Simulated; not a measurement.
# Cu4Hf4Cl4H4, PBE: a self-consistent calculation at fixed positions

Program: an electronic-structure code (development build), plane waves with its own PAW datasets. The cell is a known structure type with other elements put in, then strained and with its atoms displaced. It was generated, and needn't be a real material.

## Input

Lengths are in Å, energies in eV and positions fractional. Keys for the starting density, mixing and convergence are left out.

```yaml
crystal:
  lattice:
    - [4.070833, -0.003387, 5.440055]
    - [0.065891, 7.309969, -0.054002]
    - [-2.740125, -0.065624, 5.317111]
  atoms:
    - { symbol: Cu, position: [0.02216, 0.121214, 0.251929] }
    - { symbol: Cu, position: [0.971232, 0.629763, 0.230065] }
    - { symbol: Cu, position: [0.96704, 0.873334, 0.733052] }
    - { symbol: Cu, position: [0.026306, 0.391201, 0.742036] }
    - { symbol: Hf, position: [0.889636, 0.158764, 0.650857] }
    - { symbol: Hf, position: [0.115159, 0.648989, 0.845275] }
    - { symbol: Hf, position: [0.126769, 0.861398, 0.349871] }
    - { symbol: Hf, position: [0.884887, 0.358087, 0.146114] }
    - { symbol: Cl, position: [0.318465, 0.094216, 0.812133] }
    - { symbol: Cl, position: [0.678662, 0.597949, 0.678317] }
    - { symbol: Cl, position: [0.688971, 0.913833, 0.1612] }
    - { symbol: Cl, position: [0.312099, 0.406543, 0.309884] }
    - { symbol: H, position: [0.680635, 0.135172, 0.847162] }
    - { symbol: H, position: [0.335507, 0.632797, 0.6446] }
    - { symbol: H, position: [0.342125, 0.874278, 0.147871] }
    - { symbol: H, position: [0.670251, 0.359826, 0.334086] }
kpoints:
  mp_grid: { grid: [3, 3, 4], shift: [0.5, 0.5, 0.5] }
magnetization:
  spin_polarized: false
scf:
  occupations: { method: fermi_dirac }
  lower_state_search: "off"
hamiltonian:
  pseudopotentials: { kind: paw }
  xc: pbe
basis:
  ecutwfc: 420
```

## Result

- Free energy: -93742.2309 eV per cell, -5858.8894 eV per atom (its zero depends on the PAW datasets)
- Energy extrapolated to zero smearing: -93742.1026 eV per cell
- Valence electrons: 212
- k-points at the start of the run: 18
- Spin: not polarised

Electrons near each atom are the smooth valence density's integral over a sphere (radii in Å: Cu 1.40, Hf 1.40, Cl 1.28, H 0.66). The spheres may overlap, only waves up to 11 Å⁻¹ are summed, and the values aren't ionic charges.

| Atom | Electrons |
|---|---|
| Cu 1 | 19.60 |
| Cu 2 | 19.76 |
| Cu 3 | 19.82 |
| Cu 4 | 19.85 |
| Hf 5 | 25.10 |
| Hf 6 | 25.18 |
| Hf 7 | 25.10 |
| Hf 8 | 25.03 |
| Cl 9 | 6.11 |
| Cl 10 | 6.10 |
| Cl 11 | 6.13 |
| Cl 12 | 6.12 |
| H 13 | 0.99 |
| H 14 | 0.92 |
| H 15 | 0.93 |
| H 16 | 1.00 |

Long-wave Fourier components of the smooth valence density, as its integral over the cell times exp(-iG·r), in electrons:

| h k l | d, Å | Re | Im |
|---|---|---|---|
| 0 1 0 | 7.308 | -1.20 | 0.84 |
| 1 0 0 | 6.110 | 127 | -0.28 |
| 0 0 1 | 5.378 | -0.09 | 1.02 |
| 1 0 1 | 5.365 | -1.27 | 3.70 |
| 1 1 0 | 4.710 | 28.0 | -1.90 |
| 1 -1 0 | 4.666 | -31.2 | -1.56 |
| 0 1 -1 | 4.381 | -22.5 | 4.50 |
| 1 -1 1 | 4.357 | -50.1 | -3.49 |
| 1 1 1 | 4.294 | -52.1 | 0.22 |
| 0 1 1 | 4.284 | -24.1 | -1.72 |
| 0 2 0 | 3.654 | -12.0 | 1.29 |
| 1 0 -1 | 3.372 | 0.18 | 0.94 |
| 2 0 1 | 3.362 | 0.13 | 4.42 |
| 1 2 0 | 3.149 | -13.9 | -2.27 |

This state isn't known to be the ground state.
